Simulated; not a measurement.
# Co3S2Sn2, r2SCAN +U: a self-consistent calculation at fixed positions

Program: an electronic-structure code (development build), plane waves with its own PAW datasets. The cell matches entry 1528948 of the Crystallography Open Database, at 0.963 times its volume per atom.

## Input

Lengths are in Å, energies in eV and positions fractional. Keys for the starting density, mixing and convergence are left out.

```yaml
crystal:
  lattice:
    - [2.645603, 1.52744142, 4.32173428]
    - [-2.645603, 1.52744142, 4.32173428]
    - [0.0, -3.05487295, 4.32173428]
  atoms:
    - { symbol: Co, position: [0.0, 0.0, 0.5] }
    - { symbol: Co, position: [0.5, 0.0, 0.0] }
    - { symbol: Co, position: [0.0, 0.5, 0.0] }
    - { symbol: S, position: [0.283, 0.283, 0.283] }
    - { symbol: S, position: [0.717, 0.717, 0.717] }
    - { symbol: Sn, position: [0.5, 0.5, 0.5] }
    - { symbol: Sn, position: [0.0, 0.0, 0.0] }
kpoints:
  mp_grid: { grid: [4, 4, 4], shift: [0.0, 0.0, 0.0] }
magnetization:
  spin_polarized: true
scf:
  occupations: { method: fermi_dirac, width: 0.0403 }
hamiltonian:
  pseudopotentials: { kind: paw }
  xc: r2scan
  hubbard:
    projectors: all-electron-ortho-atomic
    sites: [{ species: Co, l: d, u_eff: 3.73 }]
basis:
  ecutwfc: 500
```

## Result

- Free energy: -29279.3015 eV per cell, -4182.7574 eV per atom (its zero depends on the PAW datasets)
- Energy extrapolated to zero smearing: -29279.2954 eV per cell
- Valence electrons: 91
- k-points at the start of the run: 13
- Spin: collinear
- Total spin moment of the cell: about 3.0 μB

Electrons near each atom are the smooth valence density's integral over a sphere (radii in Å: Co 1.39, S 1.32, Sn 1.40). The spheres may overlap, only waves up to 11 Å⁻¹ are summed, and the values aren't ionic charges. The spin moments are the program's own, from other spheres that don't overlap.

| Atom | Electrons | Spin moment, μB |
|---|---|---|
| Co 1 | 17.28 | 1.26 |
| Co 2 | 17.28 | 1.26 |
| Co 3 | 17.28 | 1.26 |
| S 4 | 5.76 | -0.11 |
| S 5 | 5.76 | -0.11 |
| Sn 6 | 12.37 | -0.18 |
| Sn 7 | 12.25 | -0.03 |

Long-wave Fourier components of the smooth valence density, as its integral over the cell times exp(-iG·r), in electrons:

| h k l | d, Å | Re | Im |
|---|---|---|---|
| 1 1 1 | 4.322 | -39.1 | 0.00 |
| 0 1 0 | 4.320 | 12.8 | 0.00 |
| 1 0 0 | 4.320 | 12.8 | 0.00 |
| 0 0 1 | 4.320 | 12.8 | 0.00 |
| 1 1 0 | 3.742 | -1.22 | 0.00 |
| 0 1 1 | 3.742 | -1.22 | 0.00 |
| 1 0 1 | 3.742 | -1.22 | 0.00 |
| 1 2 1 | 2.646 | 5.46 | 0.00 |
| 2 1 1 | 2.646 | 5.46 | 0.00 |
| 1 1 2 | 2.646 | 5.46 | 0.00 |
| 0 1 -1 | 2.646 | 6.69 | 0.00 |
| 1 0 -1 | 2.646 | 6.69 | 0.00 |
| 1 -1 0 | 2.646 | 6.69 | 0.00 |
| 2 2 1 | 2.257 | 8.11 | 0.00 |

This state isn't known to be the ground state.
